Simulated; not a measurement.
# Br6Ni2, PBE: a self-consistent calculation at fixed positions

Program: an electronic-structure code (development build), plane waves with its own PAW datasets. The cell is a known structure type with other elements put in, then strained and with its atoms displaced. It was generated, and needn't be a real material.

## Input

Lengths are in Å, energies in eV and positions fractional. Keys for the starting density, mixing and convergence are left out.

```yaml
crystal:
  lattice:
    - [3.128833, 5.442887, -0.037742]
    - [3.099048, -5.425681, -0.033086]
    - [2.143472, 0.008309, -5.89921]
  atoms:
    - { symbol: Br, position: [0.218592, 0.223804, 0.785817] }
    - { symbol: Br, position: [0.775416, 0.773189, 0.219249] }
    - { symbol: Br, position: [0.423698, 0.066606, 0.213269] }
    - { symbol: Br, position: [0.927503, 0.572376, 0.778786] }
    - { symbol: Br, position: [0.577306, 0.93183, 0.775611] }
    - { symbol: Br, position: [0.074368, 0.4219, 0.217396] }
    - { symbol: Ni, position: [0.172788, 0.835999, 0.00819] }
    - { symbol: Ni, position: [0.827974, 0.162746, 0.004565] }
kpoints:
  mp_grid: { grid: [4, 4, 3], shift: [0.5, 0.5, 0.5] }
magnetization:
  spin_polarized: false
scf:
  occupations: { method: fermi_dirac }
  lower_state_search: "off"
hamiltonian:
  pseudopotentials: { kind: paw }
  xc: pbe
basis:
  ecutwfc: 420
```

## Result

- Free energy: -28380.4021 eV per cell, -3547.5503 eV per atom (its zero depends on the PAW datasets)
- Energy extrapolated to zero smearing: -28380.2456 eV per cell
- Valence electrons: 78
- k-points at the start of the run: 24
- Spin: not polarised

Electrons near each atom are the smooth valence density's integral over a sphere (radii in Å: Br 1.40, Ni 1.38). The spheres may overlap, only waves up to 11 Å⁻¹ are summed, and the values aren't ionic charges.

| Atom | Electrons |
|---|---|
| Br 1 | 6.06 |
| Br 2 | 6.07 |
| Br 3 | 6.12 |
| Br 4 | 6.05 |
| Br 5 | 6.06 |
| Br 6 | 6.07 |
| Ni 7 | 17.79 |
| Ni 8 | 17.81 |

Long-wave Fourier components of the smooth valence density, as its integral over the cell times exp(-iG·r), in electrons:

| h k l | d, Å | Re | Im |
|---|---|---|---|
| 0 0 1 | 5.875 | 39.5 | -1.23 |
| 1 -1 0 | 5.434 | -18.9 | 0.41 |
| 1 0 0 | 5.147 | 16.9 | -0.02 |
| 0 1 0 | 5.127 | 18.4 | -0.03 |
| 1 0 1 | 4.656 | 15.3 | -0.80 |
| 0 1 1 | 4.638 | 18.0 | -0.92 |
| 1 -1 1 | 3.991 | -15.9 | 0.45 |
| 1 -1 -1 | 3.988 | -15.2 | -0.43 |
| 1 0 -1 | 3.384 | 13.3 | 0.15 |
| 0 1 -1 | 3.379 | 13.8 | 0.37 |
| 2 -1 0 | 3.084 | -26.1 | 0.30 |
| 1 1 1 | 3.078 | 25.3 | -1.12 |
| 1 -2 0 | 3.070 | -27.0 | 0.25 |
| 1 0 2 | 2.982 | 11.3 | -0.88 |

This state isn't known to be the ground state.
